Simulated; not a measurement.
# Tl2S4Cr2, a composed functional: a self-consistent calculation at fixed positions

Program: an electronic-structure code (development build), plane waves with its own PAW datasets. The cell is strained, with displaced atoms. It was generated, and needn't be a real material.

## Input

Lengths are in Å, energies in eV and positions fractional. Keys for the starting density, mixing and convergence are left out.

```yaml
crystal:
  lattice:
    - [5.420299, 3.047032, -0.012176]
    - [-1.79496, 3.026583, 0.013019]
    - [-1.82688, 1.021475, 7.332124]
  atoms:
    - { symbol: Tl, position: [0.08893, 0.708517, 0.498934] }
    - { symbol: Tl, position: [0.560979, 0.293432, 0.476557] }
    - { symbol: S, position: [0.207691, 0.46106, 0.160816] }
    - { symbol: S, position: [0.688535, 0.969629, 0.152763] }
    - { symbol: Cr, position: [0.009124, 0.979021, 0.026342] }
    - { symbol: Cr, position: [0.496885, 0.469317, 0.030426] }
    - { symbol: S, position: [0.299631, 0.083719, 0.832645] }
    - { symbol: S, position: [0.832398, 0.485802, 0.831503] }
kpoints:
  mp_grid: { grid: [3, 5, 3], shift: [0.0, 0.5, 0.0] }
magnetization:
  spin_polarized: false
scf:
  occupations: { method: gaussian, width: 0.0182 }
  lower_state_search: "off"
hamiltonian:
  pseudopotentials: { kind: paw }
  xc: { exchange: r2scan, correlation: pbe }
basis:
  ecutwfc: 500
```

## Result

- Free energy: -33303.2203 eV per cell, -4162.9025 eV per atom (its zero depends on the PAW datasets)
- Energy extrapolated to zero smearing: -33303.2192 eV per cell
- Valence electrons: 78
- k-points at the start of the run: 23
- Spin: not polarised

Electrons near each atom are the smooth valence density's integral over a sphere (radii in Å: Tl 1.40, S 1.32, Cr 1.40). The spheres may overlap, only waves up to 11 Å⁻¹ are summed, and the values aren't ionic charges.

| Atom | Electrons |
|---|---|
| Tl 1 | 11.18 |
| Tl 2 | 11.19 |
| S 3 | 5.66 |
| S 4 | 5.63 |
| Cr 5 | 13.69 |
| Cr 6 | 13.76 |
| S 7 | 5.35 |
| S 8 | 5.36 |

Long-wave Fourier components of the smooth valence density, as its integral over the cell times exp(-iG·r), in electrons:

| h k l | d, Å | Re | Im |
|---|---|---|---|
| 0 0 1 | 7.323 | 13.6 | -5.85 |
| 1 0 0 | 6.152 | -0.52 | -3.26 |
| 1 0 -1 | 5.084 | 0.40 | -2.18 |
| 1 0 1 | 4.409 | 1.12 | 3.08 |
| 0 0 2 | 3.662 | 29.4 | -5.20 |
| 0 1 1 | 3.426 | 4.51 | -1.51 |
| 0 1 0 | 3.415 | -4.38 | -2.68 |
| 1 0 -2 | 3.366 | 0.34 | -1.07 |
| 2 0 0 | 3.076 | 19.2 | -11.4 |
| 1 -1 -1 | 3.066 | 16.3 | 12.6 |
| 1 1 0 | 3.001 | 19.0 | 15.2 |
| 2 0 -1 | 2.994 | 13.2 | 14.0 |
| 1 -1 0 | 2.970 | 11.0 | -14.4 |
| 1 0 2 | 2.965 | -1.06 | -2.05 |

This state isn't known to be the ground state.
